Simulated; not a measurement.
# Sn, r2SCAN: a self-consistent calculation at fixed positions

Program: an electronic-structure code (development build), plane waves with its own PAW datasets. The system is an isolated atom, molecule or cluster in a periodic box.

## Input

Lengths are in Å, energies in eV and positions fractional. Keys for the starting density, mixing and convergence are left out.

```yaml
crystal:
  lattice:
    - [9.706812, 0.0, 0.0]
    - [0.0, 11.088303, 0.0]
    - [0.0, 0.0, 8.301956]
  atoms:
    - { symbol: Sn, position: [0.041757, 0.303647, 0.683926] }
kpoints:
  mp_grid: { grid: [1, 1, 1], shift: [0.0, 0.0, 0.0] }
magnetization:
  spin_polarized: false
scf:
  occupations: { method: fermi_dirac }
  lower_state_search: "off"
hamiltonian:
  pseudopotentials: { kind: paw }
  xc: r2scan
basis:
  ecutwfc: 500
```

## Result

- Free energy: -6034.6735 eV per cell, -6034.6735 eV per atom (its zero depends on the PAW datasets)
- Energy extrapolated to zero smearing: -6034.4828 eV per cell
- Valence electrons: 14
- k-points at the start of the run: 1
- Spin: not polarised

Electrons near each atom are the smooth valence density's integral over a sphere (radii in Å: Sn 1.40). The spheres may overlap, only waves up to 11 Å⁻¹ are summed, and the values aren't ionic charges.

| Atom | Electrons |
|---|---|
| Sn 1 | 11.95 |

Long-wave Fourier components of the smooth valence density, as its integral over the cell times exp(-iG·r), in electrons:

| h k l | d, Å | Re | Im |
|---|---|---|---|
| 0 1 0 | 11.088 | -4.39 | -12.5 |
| 1 0 0 | 9.707 | 12.6 | -3.39 |
| 0 0 1 | 8.302 | -5.15 | 11.7 |
| 1 1 0 | 7.304 | -7.01 | -10.3 |
| 1 -1 0 | 7.304 | -0.93 | 12.4 |
| 0 1 1 | 6.646 | 12.1 | 0.95 |
| 0 1 -1 | 6.646 | -8.88 | 8.31 |
| 1 0 1 | 6.309 | -1.83 | 11.9 |
| 1 0 -1 | 6.309 | -7.52 | -9.35 |
| 0 2 0 | 5.544 | -8.97 | 7.17 |
| 1 1 1 | 5.484 | 11.3 | -2.10 |
| 1 1 -1 | 5.484 | -6.06 | 9.74 |
| 1 -1 1 | 5.484 | -10.1 | -5.40 |
| 1 -1 -1 | 5.484 | 10.8 | -3.83 |

This state isn't known to be the ground state.
